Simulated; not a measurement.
# O4Pr2Rb2, PBE: a self-consistent calculation at fixed positions

Program: an electronic-structure code (development build), plane waves with its own PAW datasets. The cell is a known structure type with other elements put in, at an estimated volume. It was generated, and needn't be a real material.

## Input

Lengths are in Å, energies in eV and positions fractional. Keys for the starting density, mixing and convergence are left out.

```yaml
crystal:
  lattice:
    - [0.0, 6.111906, 0.0]
    - [-1.76436, 1.018651, 6.63345]
    - [1.76436, 1.018651, 6.63345]
  symmetry: { detect: false, time_reversal: true }
  atoms:
    - { symbol: O, position: [0.3885, 0.8345, 0.8345] }
    - { symbol: O, position: [0.8885, 0.3345, 0.3345] }
    - { symbol: O, position: [0.1115, 0.6655, 0.6655] }
    - { symbol: O, position: [0.6115, 0.1655, 0.1655] }
    - { symbol: Pr, position: [0.25, 0.25, 0.25], spin: 2.0 }
    - { symbol: Pr, position: [0.75, 0.75, 0.75], spin: 2.0 }
    - { symbol: Rb, position: [0.0, 0.0, 0.0] }
    - { symbol: Rb, position: [0.5, 0.5, 0.5] }
kpoints:
  mp_grid: { grid: [3, 5, 5], shift: [0.5, 0.0, 0.0] }
magnetization:
  spin_polarized: true
  magnetic_field: 67.3
scf:
  occupations: { method: methfessel_paxton, width: 0.1286 }
  lower_state_search: "off"
hamiltonian:
  pseudopotentials: { kind: paw }
  xc: pbe
basis:
  ecutwfc: 420
```

## Result

- Free energy: -22683.5981 eV per cell, -2835.4498 eV per atom (its zero depends on the PAW datasets)
- Energy extrapolated to zero smearing: -22683.5999 eV per cell
- Valence electrons: 68
- k-points at the start of the run: 38
- Spin: collinear
- Total spin moment of the cell: about 4.0 μB

Electrons near each atom are the smooth valence density's integral over a sphere (radii in Å: O 0.95, Pr 1.40, Rb 1.40). The spheres may overlap, only waves up to 11 Å⁻¹ are summed, and the values aren't ionic charges. The spin moments are the program's own, from other spheres that don't overlap.

| Atom | Electrons | Spin moment, μB |
|---|---|---|
| O 1 | 5.68 | -0.04 |
| O 2 | 5.68 | -0.04 |
| O 3 | 5.68 | -0.04 |
| O 4 | 5.68 | -0.04 |
| Pr 5 | 10.69 | 1.82 |
| Pr 6 | 10.69 | 1.82 |
| Rb 7 | 7.51 | 0.01 |
| Rb 8 | 7.51 | 0.01 |

Long-wave Fourier components of the smooth valence density, as its integral over the cell times exp(-iG·r), in electrons:

| h k l | d, Å | Re | Im |
|---|---|---|---|
| 0 1 1 | 6.633 | -17.9 | 0.00 |
| 0 2 2 | 3.317 | 11.9 | 0.00 |
| 1 0 1 | 3.021 | 0.10 | 0.00 |
| 1 1 0 | 3.021 | 0.10 | 0.00 |
| 2 0 0 | 3.021 | 0.11 | 0.00 |
| 1 0 -1 | 2.921 | 2.03 | 0.00 |
| 1 -1 0 | 2.921 | 2.03 | 0.00 |
| 2 1 1 | 2.921 | 2.04 | 0.00 |
| 1 1 2 | 2.604 | 28.8 | 0.00 |
| 1 2 1 | 2.604 | 28.8 | 0.00 |
| 2 -1 -1 | 2.604 | 28.8 | 0.00 |
| 1 -2 -1 | 2.424 | 9.36 | 0.00 |
| 1 -1 -2 | 2.424 | 9.36 | 0.00 |
| 2 2 2 | 2.424 | 9.36 | 0.00 |

This state isn't known to be the ground state. An open f shell has many self-consistent states, and a run often ends in a higher one.
